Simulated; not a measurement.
# Cu4Cr2O8, a composed functional: a self-consistent calculation at fixed positions

Program: an electronic-structure code (development build), plane waves with its own PAW datasets. The cell is a known structure type with other elements put in, at an estimated volume. It was generated, and needn't be a real material.

## Input

Lengths are in Å, energies in eV and positions fractional. Keys for the starting density, mixing and convergence are left out.

```yaml
crystal:
  lattice:
    - [0.0, 4.3518272, 4.3518272]
    - [4.3518272, 0.0, 4.3518272]
    - [4.3518272, 4.3518272, 0.0]
  atoms:
    - { symbol: Cu, position: [0.5, 0.5, 0.5] }
    - { symbol: Cu, position: [0.0, 0.5, 0.5] }
    - { symbol: Cu, position: [0.5, 0.5, 0.0] }
    - { symbol: Cu, position: [0.5, 0.0, 0.5] }
    - { symbol: Cr, position: [0.125, 0.125, 0.125] }
    - { symbol: Cr, position: [0.875, 0.875, 0.875] }
    - { symbol: O, position: [0.23064, 0.23064, 0.23064] }
    - { symbol: O, position: [0.19192, 0.76936, 0.76936] }
    - { symbol: O, position: [0.23064, 0.23064, 0.80808] }
    - { symbol: O, position: [0.76936, 0.19192, 0.76936] }
    - { symbol: O, position: [0.80808, 0.23064, 0.23064] }
    - { symbol: O, position: [0.76936, 0.76936, 0.76936] }
    - { symbol: O, position: [0.23064, 0.80808, 0.23064] }
    - { symbol: O, position: [0.76936, 0.76936, 0.19192] }
kpoints:
  mp_grid: { grid: [4, 4, 4], shift: [0.0, 0.0, 0.0] }
magnetization:
  spin_polarized: false
scf:
  occupations: { method: cold, width: 0.0328 }
  lower_state_search: "off"
hamiltonian:
  pseudopotentials: { kind: paw }
  xc: { exchange: rpbe, correlation: lda }
basis:
  ecutwfc: 420
```

## Result

- Free energy: -38076.2940 eV per cell, -2719.7353 eV per atom (its zero depends on the PAW datasets)
- Energy extrapolated to zero smearing: -38076.2940 eV per cell
- Valence electrons: 152
- k-points at the start of the run: 8
- Spin: not polarised

Electrons near each atom are the smooth valence density's integral over a sphere (radii in Å: Cu 1.40, Cr 1.40, O 0.95). The spheres may overlap, only waves up to 11 Å⁻¹ are summed, and the values aren't ionic charges.

| Atom | Electrons |
|---|---|
| Cu 1 | 18.04 |
| Cu 2 | 18.04 |
| Cu 3 | 18.04 |
| Cu 4 | 18.04 |
| Cr 5 | 17.80 |
| Cr 6 | 17.80 |
| O 7 | 5.80 |
| O 8 | 5.80 |
| O 9 | 5.80 |
| O 10 | 5.80 |
| O 11 | 5.80 |
| O 12 | 5.80 |
| O 13 | 5.80 |
| O 14 | 5.80 |

Long-wave Fourier components of the smooth valence density, as its integral over the cell times exp(-iG·r), in electrons:

| h k l | d, Å | Re | Im |
|---|---|---|---|
| 0 0 1 | 5.025 | -9.61 | 0.00 |
| 0 1 0 | 5.025 | -9.61 | 0.00 |
| 1 0 0 | 5.025 | -9.61 | 0.00 |
| 1 1 1 | 5.025 | 9.61 | 0.00 |
| 0 1 -1 | 3.077 | 20.8 | 0.00 |
| 1 0 -1 | 3.077 | 20.8 | 0.00 |
| 1 1 2 | 3.077 | -20.8 | 0.00 |
| 1 2 1 | 3.077 | -20.8 | 0.00 |
| 1 -1 0 | 3.077 | 20.8 | 0.00 |
| 2 1 1 | 3.077 | -20.8 | 0.00 |
| 0 1 2 | 2.624 | -41.4 | 0.00 |
| 0 2 1 | 2.624 | -41.4 | 0.00 |
| 1 0 2 | 2.624 | -41.4 | 0.00 |
| 1 1 -1 | 2.624 | 41.4 | 0.00 |

This state isn't known to be the ground state.
